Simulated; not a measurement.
# LaCo, a composed functional: a self-consistent calculation at fixed positions

Program: an electronic-structure code (development build), plane waves with its own PAW datasets. The cell is a known structure type with other elements put in, at an estimated volume. It was generated, and needn't be a real material.

## Input

Lengths are in Å, energies in eV and positions fractional. Keys for the starting density, mixing and convergence are left out.

```yaml
crystal:
  lattice:
    - [0.0, 2.60087694, 2.60087694]
    - [2.60087694, 0.0, 2.60087694]
    - [2.60087694, 2.60087694, 0.0]
  atoms:
    - { symbol: La, position: [0.0, 0.0, 0.0] }
    - { symbol: Co, position: [0.5, 0.5, 0.5], spin: 3.0 }
kpoints:
  mp_grid: { grid: [4, 4, 4], shift: [0, 0, 0] }
magnetization:
  spin_polarized: true
scf:
  occupations: { method: fermi_dirac }
hamiltonian:
  pseudopotentials: { kind: paw }
  xc: { exchange: pbesol, correlation: pbesol, exx: { coeff: 0.143 } }
basis:
  ecutwfc: 420
```

## Result

The hybrid ran on the mesh above. Its free energy and density were then corrected to a 6×6×6 mesh, by adding the change that a PBEsol run showed between the two meshes.

- Free energy: -11273.5411 eV per cell, -5636.7706 eV per atom (its zero depends on the PAW datasets)
- Valence electrons: 28
- k-points at the start of the run: 8
- Spin: collinear, with every site's spin moment under 0.01 μB

Electrons near each atom are the smooth valence density's integral over a sphere (radii in Å: La 1.40, Co 1.39). The spheres may overlap, only waves up to 11 Å⁻¹ are summed, and the values aren't ionic charges.

| Atom | Electrons |
|---|---|
| La 1 | 8.75 |
| Co 2 | 17.14 |

Long-wave Fourier components of the smooth valence density, as its integral over the cell times exp(-iG·r), in electrons:

| h k l | d, Å | Re | Im |
|---|---|---|---|
| 0 0 1 | 3.003 | -8.71 | 0.00 |
| 0 1 0 | 3.003 | -8.71 | 0.00 |
| 1 0 0 | 3.003 | -8.71 | 0.00 |
| 1 1 1 | 3.003 | -8.71 | 0.00 |
| 0 1 1 | 2.601 | 14.8 | 0.00 |
| 1 0 1 | 2.601 | 14.8 | 0.00 |
| 1 1 0 | 2.601 | 14.8 | 0.00 |
| 0 1 -1 | 1.839 | 9.81 | 0.00 |
| 1 0 -1 | 1.839 | 9.81 | 0.00 |
| 1 1 2 | 1.839 | 9.81 | 0.00 |
| 1 -1 0 | 1.839 | 9.81 | 0.00 |
| 1 2 1 | 1.839 | 9.81 | 0.00 |
| 2 1 1 | 1.839 | 9.81 | 0.00 |
| 0 1 2 | 1.568 | -7.26 | 0.00 |

This state isn't known to be the ground state.
